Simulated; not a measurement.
# Al4Sr, PBE0: a self-consistent calculation at fixed positions

Program: an electronic-structure code (development build), plane waves with its own PAW datasets. The cell is strained, with displaced atoms. It was generated, and needn't be a real material.

## Input

Lengths are in Å, energies in eV and positions fractional. Keys for the starting density, mixing and convergence are left out.

```yaml
crystal:
  lattice:
    - [-0.002798, 4.434312, -0.005423]
    - [4.485166, -0.002798, -0.042071]
    - [2.293696, 2.222527, -5.653842]
  atoms:
    - { symbol: Al, position: [0.826019, 0.240217, 0.460059] }
    - { symbol: Al, position: [0.262255, 0.759083, 0.53083] }
    - { symbol: Al, position: [0.332679, 0.381215, 0.234994] }
    - { symbol: Al, position: [0.578148, 0.615331, 0.788332] }
    - { symbol: Sr, position: [0.034953, 0.966039, 0.015508] }
kpoints:
  mp_grid: { grid: [3, 3, 2], shift: [0, 0, 0] }
magnetization:
  spin_polarized: false
scf:
  occupations: { method: fermi_dirac }
hamiltonian:
  pseudopotentials: { kind: paw }
  xc: pbe0
basis:
  ecutwfc: 420
```

## Result

The hybrid ran on the mesh above. Its free energy and density were then corrected to a 5×4×3 mesh, by adding the change that a PBE run showed between the two meshes.

- Free energy: -5698.3011 eV per cell, -1139.6602 eV per atom (its zero depends on the PAW datasets)
- Valence electrons: 22
- k-points at the start of the run: 10
- Spin: not polarised

Electrons near each atom are the smooth valence density's integral over a sphere (radii in Å: Al 1.40, Sr 1.40). The spheres may overlap, only waves up to 11 Å⁻¹ are summed, and the values aren't ionic charges.

| Atom | Electrons |
|---|---|
| Al 1 | 2.14 |
| Al 2 | 2.03 |
| Al 3 | 2.35 |
| Al 4 | 2.15 |
| Sr 5 | 8.06 |

Long-wave Fourier components of the smooth valence density, as its integral over the cell times exp(-iG·r), in electrons:

| h k l | d, Å | Re | Im |
|---|---|---|---|
| 0 0 1 | 5.629 | 4.49 | -0.91 |
| 0 1 1 | 4.193 | 3.43 | 0.88 |
| 0 1 0 | 4.140 | 4.32 | 1.31 |
| 1 0 1 | 4.129 | 3.95 | -2.45 |
| 1 0 0 | 4.122 | 4.83 | -2.08 |
| 1 -1 0 | 3.155 | 4.45 | -1.26 |
| 1 1 1 | 3.151 | 4.82 | 0.17 |
| 0 1 2 | 2.905 | 5.31 | 0.07 |
| 1 0 2 | 2.868 | 4.16 | -1.57 |
| 1 0 -1 | 2.861 | 4.43 | -0.15 |
| 0 1 -1 | 2.852 | 4.72 | 1.32 |
| 0 0 2 | 2.815 | 4.02 | -0.68 |
| 1 1 2 | 2.767 | 4.84 | -0.96 |
| 1 -1 -1 | 2.766 | 4.45 | -1.49 |

This state isn't known to be the ground state.
